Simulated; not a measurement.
# Zn4Se4, a composed functional: a self-consistent calculation at fixed positions

Program: an electronic-structure code (development build), plane waves with its own PAW datasets. The cell is a known structure type with other elements put in, at an estimated volume. It was generated, and needn't be a real material.

## Input

Lengths are in Å, energies in eV and positions fractional. Keys for the starting density, mixing and convergence are left out.

```yaml
crystal:
  lattice:
    - [1.841446, 3.189477, 0.0]
    - [-1.841446, 3.189477, 0.0]
    - [0.0, 0.0, 15.923245]
  atoms:
    - { symbol: Zn, position: [0.33333, 0.33334, 0.17] }
    - { symbol: Zn, position: [0.66666, 0.66667, 0.67] }
    - { symbol: Zn, position: [0.33333, 0.33334, 0.33] }
    - { symbol: Zn, position: [0.66667, 0.66667, 0.83] }
    - { symbol: Se, position: [0.33333, 0.33334, 0.6] }
    - { symbol: Se, position: [0.66666, 0.66667, 0.1] }
    - { symbol: Se, position: [0.33333, 0.33334, 0.9] }
    - { symbol: Se, position: [0.66667, 0.66667, 0.4] }
kpoints:
  mp_grid: { grid: [6, 6, 2], shift: [0.0, 0.0, 0.0] }
magnetization:
  spin_polarized: false
scf:
  occupations: { method: fermi_dirac }
  lower_state_search: "off"
hamiltonian:
  pseudopotentials: { kind: paw }
  xc: { exchange: r2scan, correlation: pbe }
basis:
  ecutwfc: 500
```

## Result

- Free energy: -35212.6859 eV per cell, -4401.5857 eV per atom (its zero depends on the PAW datasets)
- Energy extrapolated to zero smearing: -35212.6219 eV per cell
- Valence electrons: 112
- k-points at the start of the run: 14
- Spin: not polarised

Electrons near each atom are the smooth valence density's integral over a sphere (radii in Å: Zn 1.40, Se 1.40). The spheres may overlap, only waves up to 11 Å⁻¹ are summed, and the values aren't ionic charges.

| Atom | Electrons |
|---|---|
| Zn 1 | 11.37 |
| Zn 2 | 11.37 |
| Zn 3 | 11.37 |
| Zn 4 | 11.37 |
| Se 5 | 15.11 |
| Se 6 | 15.11 |
| Se 7 | 15.11 |
| Se 8 | 15.11 |

Long-wave Fourier components of the smooth valence density, as its integral over the cell times exp(-iG·r), in electrons:

| h k l | d, Å | Re | Im |
|---|---|---|---|
| 0 0 2 | 7.962 | -5.41 | 0.00 |
| 0 0 4 | 3.981 | -57.5 | 0.00 |
| 0 1 0 | 3.189 | -40.0 | 0.00 |
| 1 0 0 | 3.189 | -40.0 | 0.00 |
| 1 1 0 | 3.189 | -40.0 | 0.00 |
| 0 1 1 | 3.127 | -3.19 | 0.00 |
| 0 1 -1 | 3.127 | 3.19 | 0.00 |
| 1 0 1 | 3.127 | -3.19 | 0.00 |
| 1 0 -1 | 3.127 | 3.19 | 0.00 |
| 1 1 1 | 3.127 | 3.19 | 0.00 |
| 1 1 -1 | 3.127 | -3.19 | 0.00 |
| 1 0 2 | 2.961 | 2.35 | 0.00 |
| 1 0 -2 | 2.961 | 2.35 | 0.00 |
| 0 1 2 | 2.961 | 2.35 | 0.00 |

This state isn't known to be the ground state.
